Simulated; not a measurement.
# TeAg2Nb3S6, r2SCAN with spin-orbit coupling: a self-consistent calculation at fixed positions

Program: an electronic-structure code (development build), plane waves with its own PAW datasets. The cell is a known structure type with other elements put in, at an estimated volume. It was generated, and needn't be a real material.

## Input

Lengths are in Å, energies in eV and positions fractional. Keys for the starting density, mixing and convergence are left out.

```yaml
crystal:
  lattice:
    - [2.782758, 4.819877, 0.0]
    - [-2.782758, 4.819877, 0.0]
    - [0.0, 0.0, 8.069479]
  atoms:
    - { symbol: Te, position: [0.0, 0.0, 0.0] }
    - { symbol: Ag, position: [0.3333, 0.3334, 0.0] }
    - { symbol: Ag, position: [0.6667, 0.6666, 0.0] }
    - { symbol: Nb, position: [0.3409, 0.6591, 0.5] }
    - { symbol: Nb, position: [0.6591, 0.0, 0.5] }
    - { symbol: Nb, position: [0.0, 0.3409, 0.5] }
    - { symbol: S, position: [0.6667, 0.6666, 0.3153] }
    - { symbol: S, position: [0.6666, 0.6667, 0.6847] }
    - { symbol: S, position: [0.3333, 0.3334, 0.3153] }
    - { symbol: S, position: [0.3333, 0.3333, 0.6847] }
    - { symbol: S, position: [0.0, 0.0, 0.3254] }
    - { symbol: S, position: [0.0, 0.0, 0.6746] }
kpoints:
  mp_grid: { grid: [4, 4, 3], shift: [0.0, 0.0, 0.0] }
magnetization:
  noncollinear: true
  spin_orbit: true
scf:
  occupations: { method: fermi_dirac, width: 0.082 }
hamiltonian:
  pseudopotentials: { kind: paw_fr }
  xc: r2scan
basis:
  ecutwfc: 500
```

## Result

- Free energy: -41294.1939 eV per cell, -3441.1828 eV per atom (its zero depends on the PAW datasets)
- Energy extrapolated to zero smearing: -41294.1519 eV per cell
- Valence electrons: 129
- k-points at the start of the run: 17
- Spin: spinor wavefunctions, with every site's spin moment under 0.01 μB

Electrons near each atom are the smooth valence density's integral over a sphere (radii in Å: Te 1.40, Ag 1.40, Nb 1.40, S 1.32). The spheres may overlap, only waves up to 11 Å⁻¹ are summed, and the values aren't ionic charges.

| Atom | Electrons |
|---|---|
| Te 1 | 14.02 |
| Ag 2 | 17.96 |
| Ag 3 | 17.96 |
| Nb 4 | 11.94 |
| Nb 5 | 11.94 |
| Nb 6 | 11.94 |
| S 7 | 5.73 |
| S 8 | 5.73 |
| S 9 | 5.73 |
| S 10 | 5.73 |
| S 11 | 5.74 |
| S 12 | 5.74 |

Long-wave Fourier components of the smooth valence density, as its integral over the cell times exp(-iG·r), in electrons:

| h k l | d, Å | Re | Im |
|---|---|---|---|
| 0 0 1 | 8.069 | 1.71 | 0.00 |
| 0 1 0 | 4.820 | -4.24 | 0.00 |
| 1 0 0 | 4.820 | -4.23 | 0.00 |
| 1 1 0 | 4.820 | -4.23 | 0.00 |
| 0 1 1 | 4.138 | -3.11 | 0.00 |
| 0 1 -1 | 4.138 | -3.11 | 0.00 |
| 1 0 1 | 4.138 | -3.09 | 0.00 |
| 1 0 -1 | 4.138 | -3.09 | 0.00 |
| 1 1 1 | 4.138 | -3.09 | 0.00 |
| 1 1 -1 | 4.138 | -3.09 | 0.00 |
| 0 0 2 | 4.035 | 53.2 | 0.00 |
| 0 1 2 | 3.094 | -3.29 | 0.00 |
| 0 1 -2 | 3.094 | -3.29 | 0.00 |
| 1 0 2 | 3.094 | -3.28 | 0.00 |

This state isn't known to be the ground state.
